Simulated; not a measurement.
# Y2O4Cu2, r2SCAN +U: a self-consistent calculation at fixed positions

Program: an electronic-structure code (development build), plane waves with its own PAW datasets. The cell matches entry 1531596 of the Crystallography Open Database, at 1.037 times its volume per atom.

## Input

Lengths are in Å, energies in eV and positions fractional. Keys for the starting density, mixing and convergence are left out.

```yaml
crystal:
  lattice:
    - [3.58148907, 0.0, 0.0]
    - [-1.79074453, 3.10165637, 0.0]
    - [0.0, 0.0, 11.5408822]
  atoms:
    - { symbol: "Y", position: [0.0, 0.0, 0.0] }
    - { symbol: "Y", position: [0.0, 0.0, 0.5] }
    - { symbol: O, position: [0.3333, 0.6667, 0.0905] }
    - { symbol: O, position: [0.6666, 0.3333, 0.5905] }
    - { symbol: O, position: [0.3333, 0.6667, 0.4095] }
    - { symbol: O, position: [0.6667, 0.3334, 0.9095] }
    - { symbol: Cu, position: [0.3333, 0.6667, 0.25] }
    - { symbol: Cu, position: [0.6666, 0.3333, 0.75] }
kpoints:
  mp_grid: { grid: [6, 6, 2], shift: [0.0, 0.0, 0.0] }
magnetization:
  spin_polarized: true
scf:
  occupations: { method: fermi_dirac }
hamiltonian:
  pseudopotentials: { kind: paw }
  xc: r2scan
  hubbard:
    projectors: all-electron-ortho-atomic
    sites: [{ species: Cu, l: d, u_eff: 6.55 }]
basis:
  ecutwfc: 500
```

## Result

- Free energy: -23264.8565 eV per cell, -2908.1071 eV per atom (its zero depends on the PAW datasets)
- Energy extrapolated to zero smearing: -23264.8565 eV per cell
- Valence electrons: 84
- k-points at the start of the run: 40
- Spin: collinear, with every site's spin moment under 0.01 μB

Electrons near each atom are the smooth valence density's integral over a sphere (radii in Å: Y 1.40, O 0.95, Cu 1.40). The spheres may overlap, only waves up to 11 Å⁻¹ are summed, and the values aren't ionic charges.

| Atom | Electrons |
|---|---|
| Y 1 | 8.88 |
| Y 2 | 8.88 |
| O 3 | 5.74 |
| O 4 | 5.74 |
| O 5 | 5.74 |
| O 6 | 5.74 |
| Cu 7 | 18.98 |
| Cu 8 | 18.98 |

Long-wave Fourier components of the smooth valence density, as its integral over the cell times exp(-iG·r), in electrons:

| h k l | d, Å | Re | Im |
|---|---|---|---|
| 0 0 2 | 5.770 | -8.39 | 0.00 |
| 1 0 0 | 3.102 | -13.3 | -0.01 |
| 1 -1 0 | 3.102 | -13.3 | -0.01 |
| 0 1 0 | 3.102 | -13.3 | 0.00 |
| 1 0 1 | 2.995 | -33.7 | -0.01 |
| 1 0 -1 | 2.995 | 33.7 | 0.01 |
| 1 -1 1 | 2.995 | 33.7 | 0.01 |
| 1 -1 -1 | 2.995 | -33.7 | -0.01 |
| 0 1 1 | 2.995 | 33.7 | 0.00 |
| 0 1 -1 | 2.995 | -33.7 | 0.00 |
| 0 0 4 | 2.885 | 27.5 | 0.00 |
| 1 0 2 | 2.732 | 19.8 | 0.01 |
| 1 0 -2 | 2.732 | 19.8 | 0.00 |
| 1 -1 2 | 2.732 | 19.8 | 0.00 |

This state isn't known to be the ground state.
